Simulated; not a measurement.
# NBi, PBE0: a self-consistent calculation at fixed positions

Program: an electronic-structure code (development build), plane waves with its own PAW datasets. The cell is a known structure type with other elements put in, then strained and with its atoms displaced. It was generated, and needn't be a real material.

## Input

Lengths are in Å, energies in eV and positions fractional. Keys for the starting density, mixing and convergence are left out.

```yaml
crystal:
  lattice:
    - [4.178441, -0.055261, -0.068661]
    - [-0.055261, 4.048108, 0.01003]
    - [-0.068661, 0.01003, 4.145225]
  atoms:
    - { symbol: "N", position: [0.978006, 0.941546, 0.013576] }
    - { symbol: Bi, position: [0.567852, 0.460964, 0.476605] }
kpoints:
  mp_grid: { grid: [3, 3, 3], shift: [0, 0, 0] }
magnetization:
  spin_polarized: false
scf:
  occupations: { method: fermi_dirac, width: 0.1271 }
hamiltonian:
  pseudopotentials: { kind: paw }
  xc: pbe0
basis:
  ecutwfc: 420
```

## Result

The hybrid ran on the mesh above. Its free energy and density were then corrected to a 4×5×4 mesh, by adding the change that a PBE run showed between the two meshes.

- Free energy: -12773.6972 eV per cell, -6386.8486 eV per atom (its zero depends on the PAW datasets)
- Valence electrons: 20
- k-points at the start of the run: 14
- Spin: not polarised

Electrons near each atom are the smooth valence density's integral over a sphere (radii in Å: N 1.02, Bi 1.40). The spheres may overlap, only waves up to 11 Å⁻¹ are summed, and the values aren't ionic charges.

| Atom | Electrons |
|---|---|
| N 1 | 4.14 |
| Bi 2 | 12.35 |

Long-wave Fourier components of the smooth valence density, as its integral over the cell times exp(-iG·r), in electrons:

| h k l | d, Å | Re | Im |
|---|---|---|---|
| 1 0 0 | 4.176 | -5.16 | 4.84 |
| 0 0 1 | 4.144 | -5.91 | -1.86 |
| 0 1 0 | 4.047 | -5.88 | -0.95 |
| 1 0 -1 | 2.991 | 9.67 | -3.46 |
| 1 -1 0 | 2.946 | 9.08 | -5.46 |
| 0 1 1 | 2.901 | 9.93 | 3.74 |
| 1 0 1 | 2.894 | 10.3 | -1.89 |
| 0 1 -1 | 2.889 | 10.2 | 2.10 |
| 1 1 0 | 2.868 | 10.0 | 0.19 |
| 1 -1 -1 | 2.431 | -1.76 | 4.07 |
| 1 1 -1 | 2.380 | -3.60 | 3.18 |
| 1 -1 1 | 2.372 | -2.86 | 2.21 |
| 1 1 1 | 2.337 | -3.63 | 1.11 |
| 2 0 0 | 2.088 | 5.12 | -3.12 |

This state isn't known to be the ground state.
